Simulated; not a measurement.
# AsCd, HSE06: a self-consistent calculation at fixed positions

Program: an electronic-structure code (development build), plane waves with its own PAW datasets. The cell is a known structure type with other elements put in, then strained and with its atoms displaced. It was generated, and needn't be a real material.

## Input

Lengths are in Å, energies in eV and positions fractional. Keys for the starting density, mixing and convergence are left out.

```yaml
crystal:
  lattice:
    - [-0.053435, 2.640948, 2.842172]
    - [2.70522, -0.024132, 2.812869]
    - [2.726602, 2.633026, -0.045513]
  atoms:
    - { symbol: As, position: [0.564065, 0.457476, 0.471924] }
    - { symbol: Cd, position: [0.047414, 0.976812, 0.992805] }
kpoints:
  mp_grid: { grid: [3, 3, 3], shift: [0, 0, 0] }
magnetization:
  spin_polarized: false
scf:
  occupations: { method: gaussian, width: 0.0267 }
hamiltonian:
  pseudopotentials: { kind: paw }
  xc: hse06
basis:
  ecutwfc: 420
```

## Result

The hybrid ran on the mesh above. Its free energy and density were then corrected to a 6×6×6 mesh, by adding the change that a PBE run showed between the two meshes.

- Free energy: -13114.9998 eV per cell, -6557.4999 eV per atom (its zero depends on the PAW datasets)
- Valence electrons: 35
- k-points at the start of the run: 14
- Spin: not polarised

Electrons near each atom are the smooth valence density's integral over a sphere (radii in Å: As 1.40, Cd 1.40). The spheres may overlap, only waves up to 11 Å⁻¹ are summed, and the values aren't ionic charges.

| Atom | Electrons |
|---|---|
| As 1 | 14.03 |
| Cd 2 | 18.82 |

Long-wave Fourier components of the smooth valence density, as its integral over the cell times exp(-iG·r), in electrons:

| h k l | d, Å | Re | Im |
|---|---|---|---|
| 1 0 0 | 3.202 | 3.79 | -0.02 |
| 0 0 1 | 3.188 | 3.71 | -1.20 |
| 0 1 0 | 3.160 | 3.74 | -0.73 |
| 1 1 1 | 3.122 | 3.38 | -1.91 |
| 1 1 0 | 2.849 | 22.4 | -3.27 |
| 0 1 1 | 2.742 | 20.9 | 6.41 |
| 1 0 1 | 2.649 | 20.8 | -5.11 |
| 1 0 -1 | 2.003 | 14.7 | -6.99 |
| 1 2 1 | 1.950 | 15.6 | 2.47 |
| 0 1 -1 | 1.946 | 15.8 | 1.53 |
| 2 1 1 | 1.934 | 14.6 | -5.94 |
| 1 -1 0 | 1.917 | 13.2 | -7.97 |
| 1 1 2 | 1.894 | 15.2 | 0.92 |
| 1 1 -1 | 1.714 | 1.62 | 0.39 |

This state isn't known to be the ground state.
